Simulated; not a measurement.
# Bi2Er2, PBE: a self-consistent calculation at fixed positions

Program: an electronic-structure code (development build), plane waves with its own PAW datasets. The cell matches entry 1539423 of the Crystallography Open Database, at 1.027 times its volume per atom.

## Input

Lengths are in Å, energies in eV and positions fractional. Keys for the starting density, mixing and convergence are left out.

```yaml
crystal:
  lattice:
    - [0.0, 3.12032306, 3.12032306]
    - [6.24064612, 0.0, 6.24064612]
    - [3.12032306, 3.12032306, 0.0]
  atoms:
    - { symbol: Bi, position: [0.0, 0.0, 0.0] }
    - { symbol: Bi, position: [0.0, 0.5, 0.0] }
    - { symbol: Er, position: [0.5, 0.25, 0.5], spin: 3.0 }
    - { symbol: Er, position: [0.5, 0.75, 0.5], spin: -3.0 }
kpoints:
  mp_grid: { grid: [5, 3, 5], shift: [0.5, 0.5, 0.5] }
magnetization:
  spin_polarized: true
scf:
  occupations: { method: methfessel_paxton, width: 0.0207 }
hamiltonian:
  pseudopotentials: { kind: paw }
  xc: pbe
basis:
  ecutwfc: 420
```

## Result

- Free energy: -48970.6015 eV per cell, -12242.6504 eV per atom (its zero depends on the PAW datasets)
- Energy extrapolated to zero smearing: -48970.6017 eV per cell
- Valence electrons: 74
- k-points at the start of the run: 24
- Spin: collinear
- Total spin moment of the cell: about 0.0 μB

Electrons near each atom are the smooth valence density's integral over a sphere (radii in Å: Bi 1.40, Er 1.40). The spheres may overlap, only waves up to 11 Å⁻¹ are summed, and the values aren't ionic charges. The spin moments are the program's own, from other spheres that don't overlap.

| Atom | Electrons | Spin moment, μB |
|---|---|---|
| Bi 1 | 13.09 | 0.00 |
| Bi 2 | 13.09 | 0.00 |
| Er 3 | 19.88 | 2.63 |
| Er 4 | 19.88 | -2.63 |

Long-wave Fourier components of the smooth valence density, as its integral over the cell times exp(-iG·r), in electrons:

| h k l | d, Å | Re | Im |
|---|---|---|---|
| 0 2 0 | 3.603 | -13.1 | 0.00 |
| 1 0 0 | 3.603 | -13.1 | 0.00 |
| 1 2 1 | 3.603 | -13.1 | 0.00 |
| 0 0 1 | 3.603 | -13.1 | 0.00 |
| 0 2 1 | 3.120 | 46.1 | 0.00 |
| 1 0 1 | 3.120 | 46.1 | 0.00 |
| 1 2 0 | 3.120 | 46.1 | 0.00 |
| 1 2 2 | 2.206 | 32.9 | 0.00 |
| 1 -2 0 | 2.206 | 32.9 | 0.00 |
| 0 2 -1 | 2.206 | 32.9 | 0.00 |
| 1 0 -1 | 2.206 | 32.9 | 0.00 |
| 1 4 1 | 2.206 | 32.9 | 0.00 |
| 2 2 1 | 2.206 | 32.9 | 0.00 |
| 1 4 2 | 1.882 | -11.4 | 0.00 |

This state isn't known to be the ground state. An open f shell has many self-consistent states, and a run often ends in a higher one.
